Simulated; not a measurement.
# RbOsBr6, PBE: a self-consistent calculation at fixed positions

Program: an electronic-structure code (development build), plane waves with its own PAW datasets. The cell is a crystal's, with a point defect. It was generated, and needn't be a real material.

## Input

Lengths are in Å, energies in eV and positions fractional. Keys for the starting density, mixing and convergence are left out.

```yaml
crystal:
  lattice:
    - [0.026054, 5.06726, 5.082315]
    - [5.084158, 0.062168, 5.046201]
    - [5.09639, 5.043378, 0.049936]
  atoms:
    - { symbol: Rb, position: [0.2309, 0.263297, 0.242048] }
    - { symbol: Os, position: [0.995949, 0.043578, 0.946603] }
    - { symbol: Br, position: [0.746419, 0.242273, 0.256896] }
    - { symbol: Br, position: [0.258003, 0.749185, 0.237339] }
    - { symbol: Br, position: [0.234856, 0.75629, 0.777069] }
    - { symbol: Br, position: [0.766628, 0.231666, 0.754221] }
    - { symbol: Br, position: [0.233849, 0.232365, 0.787219] }
    - { symbol: Br, position: [0.78157, 0.716951, 0.259289] }
kpoints:
  mp_grid: { grid: [3, 3, 3], shift: [0.0, 0.0, 0.0] }
magnetization:
  spin_polarized: false
scf:
  occupations: { method: tetrahedron }
  lower_state_search: "off"
hamiltonian:
  pseudopotentials: { kind: paw }
  xc: pbe
total_charge: 1
basis:
  ecutwfc: 420
```

## Result

- Free energy: -31356.6252 eV per cell, -3919.5782 eV per atom (its zero depends on the PAW datasets)
- Valence electrons: 66
- k-points at the start of the run: 14
- Spin: not polarised

Electrons near each atom are the smooth valence density's integral over a sphere (radii in Å: Rb 1.40, Os 1.40, Br 1.40). The spheres may overlap, only waves up to 11 Å⁻¹ are summed, and the values aren't ionic charges.

| Atom | Electrons |
|---|---|
| Rb 1 | 7.45 |
| Os 2 | 15.08 |
| Br 3 | 5.92 |
| Br 4 | 5.92 |
| Br 5 | 6.07 |
| Br 6 | 6.33 |
| Br 7 | 6.22 |
| Br 8 | 5.91 |

Long-wave Fourier components of the smooth valence density, as its integral over the cell times exp(-iG·r), in electrons:

| h k l | d, Å | Re | Im |
|---|---|---|---|
| 1 1 1 | 5.881 | 14.0 | 7.95 |
| 1 0 0 | 5.841 | 16.6 | -6.61 |
| 0 0 1 | 5.803 | 15.2 | -3.03 |
| 0 1 0 | 5.785 | 12.9 | -10.2 |
| 0 1 1 | 5.077 | 16.0 | 3.06 |
| 1 1 0 | 5.039 | 15.8 | -4.05 |
| 1 0 1 | 5.024 | 15.2 | 1.51 |
| 2 1 1 | 3.588 | 7.97 | 3.48 |
| 1 1 2 | 3.584 | 7.09 | 4.58 |
| 1 2 1 | 3.581 | 7.93 | -2.10 |
| 1 0 -1 | 3.572 | 7.87 | -5.53 |
| 1 -1 0 | 3.558 | 7.22 | 3.25 |
| 0 1 -1 | 3.527 | 6.38 | -8.32 |
| 1 2 2 | 3.070 | 7.68 | -2.67 |

This state isn't known to be the ground state.
